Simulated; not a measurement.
# Te4Br4Zn6, PBE: a self-consistent calculation at fixed positions

Program: an electronic-structure code (development build), plane waves with its own PAW datasets. The cell is a known structure type with other elements put in, then strained and with its atoms displaced. It was generated, and needn't be a real material.

## Input

Lengths are in Å, energies in eV and positions fractional. Keys for the starting density, mixing and convergence are left out.

```yaml
crystal:
  lattice:
    - [-4.475278, 4.35152, 4.298113]
    - [4.447661, -4.418386, 4.337361]
    - [4.470899, 4.414006, -4.364979]
  atoms:
    - { symbol: Te, position: [0.539907, 0.518666, 0.552201] }
    - { symbol: Te, position: [0.487957, 0.984027, 0.925849] }
    - { symbol: Te, position: [0.964962, 0.544795, 0.039463] }
    - { symbol: Te, position: [0.971083, 0.939397, 0.49428] }
    - { symbol: Br, position: [0.017366, 0.02639, 0.061425] }
    - { symbol: Br, position: [0.506027, 0.019175, 0.478829] }
    - { symbol: Br, position: [0.471553, 0.515654, 0.03056] }
    - { symbol: Br, position: [0.985857, 0.457952, 0.456275] }
    - { symbol: Zn, position: [0.253643, 0.561313, 0.325272] }
    - { symbol: Zn, position: [0.75835, 0.928595, 0.251673] }
    - { symbol: Zn, position: [0.296359, 0.239532, 0.523007] }
    - { symbol: Zn, position: [0.184579, 0.745503, 0.936126] }
    - { symbol: Zn, position: [0.566222, 0.292182, 0.252278] }
    - { symbol: Zn, position: [0.927284, 0.167868, 0.750921] }
kpoints:
  mp_grid: { grid: [3, 3, 3], shift: [0.0, 0.5, 0.5] }
magnetization:
  spin_polarized: false
scf:
  occupations: { method: fermi_dirac }
  lower_state_search: "off"
hamiltonian:
  pseudopotentials: { kind: paw }
  xc: pbe
basis:
  ecutwfc: 420
```

## Result

- Free energy: -58967.8145 eV per cell, -4211.9868 eV per atom (its zero depends on the PAW datasets)
- Energy extrapolated to zero smearing: -58967.8144 eV per cell
- Valence electrons: 164
- k-points at the start of the run: 14
- Spin: not polarised

Electrons near each atom are the smooth valence density's integral over a sphere (radii in Å: Te 1.40, Br 1.40, Zn 1.40). The spheres may overlap, only waves up to 11 Å⁻¹ are summed, and the values aren't ionic charges.

| Atom | Electrons |
|---|---|
| Te 1 | 14.49 |
| Te 2 | 14.23 |
| Te 3 | 14.25 |
| Te 4 | 14.73 |
| Br 5 | 6.07 |
| Br 6 | 6.13 |
| Br 7 | 6.11 |
| Br 8 | 6.16 |
| Zn 9 | 11.33 |
| Zn 10 | 11.90 |
| Zn 11 | 11.54 |
| Zn 12 | 11.36 |
| Zn 13 | 11.22 |
| Zn 14 | 11.14 |

Long-wave Fourier components of the smooth valence density, as its integral over the cell times exp(-iG·r), in electrons:

| h k l | d, Å | Re | Im |
|---|---|---|---|
| 1 -1 0 | 6.255 | 1.65 | 3.38 |
| 0 0 1 | 6.248 | -7.13 | -13.4 |
| 1 0 -1 | 6.223 | 1.03 | -4.42 |
| 0 1 -1 | 6.199 | -1.34 | 7.29 |
| 0 1 0 | 6.184 | 2.26 | -1.62 |
| 1 0 0 | 6.104 | 1.25 | -4.16 |
| 1 -1 -1 | 4.459 | -41.7 | -2.54 |
| 1 -1 1 | 4.382 | -44.3 | -6.42 |
| 1 1 -1 | 4.317 | -40.4 | -10.6 |
| 1 0 -2 | 3.626 | -9.31 | -16.9 |
| 1 -2 0 | 3.614 | 10.7 | 21.9 |
| 2 -1 -1 | 3.610 | -5.74 | 8.01 |
| 0 1 -2 | 3.601 | 3.85 | 3.69 |
| 1 -2 1 | 3.596 | -18.9 | -23.5 |

This state isn't known to be the ground state.
